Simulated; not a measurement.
# O4Co2Ho2, LDA: a self-consistent calculation at fixed positions

Program: an electronic-structure code (development build), plane waves with its own PAW datasets. The cell is a known structure type with other elements put in, at an estimated volume. It was generated, and needn't be a real material.

## Input

Lengths are in Å, energies in eV and positions fractional. Keys for the starting density, mixing and convergence are left out.

```yaml
crystal:
  lattice:
    - [3.17664453, 5.50209785, 0.0]
    - [-1.58832227, 2.75104892, 0.0]
    - [0.0, -1.83403329, 5.28613396]
  atoms:
    - { symbol: O, position: [0.1134, 0.2268, 0.6804], spin: 0.0 }
    - { symbol: O, position: [0.6134, 0.2268, 0.6804], spin: 0.0 }
    - { symbol: O, position: [0.3866, 0.7732, 0.3196], spin: 0.0 }
    - { symbol: O, position: [0.8866, 0.7732, 0.3196], spin: 0.0 }
    - { symbol: Co, position: [0.0, 0.0, 0.0], spin: 3.0 }
    - { symbol: Co, position: [0.5, 0.0, 0.0], spin: 3.0 }
    - { symbol: Ho, position: [0.25, 0.5, 0.5], spin: 4.0 }
    - { symbol: Ho, position: [0.75, 0.5, 0.5], spin: 4.0 }
kpoints:
  mp_grid: { grid: [4, 7, 4], shift: [0.0, 0.5, 0.0] }
magnetization:
  spin_polarized: true
  magnetic_field: -3.55
scf:
  occupations: { method: fermi_dirac }
hamiltonian:
  pseudopotentials: { kind: paw }
  xc: lda
basis:
  ecutwfc: 420
```

## Result

- Free energy: -34546.7089 eV per cell, -4318.3386 eV per atom (its zero depends on the PAW datasets)
- Energy extrapolated to zero smearing: -34546.3454 eV per cell
- Valence electrons: 100
- k-points at the start of the run: 58
- Spin: collinear
- Total spin moment of the cell: about -12.1 μB

Electrons near each atom are the smooth valence density's integral over a sphere (radii in Å: O 0.95, Co 1.39, Ho 1.40). The spheres may overlap, only waves up to 11 Å⁻¹ are summed, and the values aren't ionic charges. The spin moments are the program's own, from other spheres that don't overlap.

| Atom | Electrons | Spin moment, μB |
|---|---|---|
| O 1 | 5.76 | -0.14 |
| O 2 | 5.76 | -0.14 |
| O 3 | 5.76 | -0.14 |
| O 4 | 5.76 | -0.14 |
| Co 5 | 16.02 | -1.98 |
| Co 6 | 16.02 | -1.98 |
| Ho 7 | 19.98 | -3.77 |
| Ho 8 | 19.98 | -3.77 |

Long-wave Fourier components of the smooth valence density, as its integral over the cell times exp(-iG·r), in electrons:

| h k l | d, Å | Re | Im |
|---|---|---|---|
| 0 0 1 | 5.286 | -14.5 | 0.00 |
| 2 0 0 | 2.711 | 1.07 | 0.00 |
| 0 1 0 | 2.711 | 1.07 | 0.00 |
| 2 1 -1 | 2.711 | 1.07 | 0.00 |
| 0 0 2 | 2.643 | 37.8 | 0.00 |
| 2 0 -1 | 2.599 | 32.0 | 0.00 |
| 0 1 -1 | 2.599 | 32.0 | 0.00 |
| 2 1 0 | 2.599 | 32.0 | 0.00 |
| 2 0 1 | 2.260 | 54.3 | 0.00 |
| 0 1 1 | 2.260 | 54.3 | 0.00 |
| 2 1 -2 | 2.260 | 54.3 | 0.00 |
| 2 0 -2 | 2.078 | 9.04 | 0.00 |
| 0 1 -2 | 2.078 | 9.04 | 0.00 |
| 2 1 1 | 2.078 | 9.04 | 0.00 |

This state isn't known to be the ground state. An open f shell has many self-consistent states, and a run often ends in a higher one.
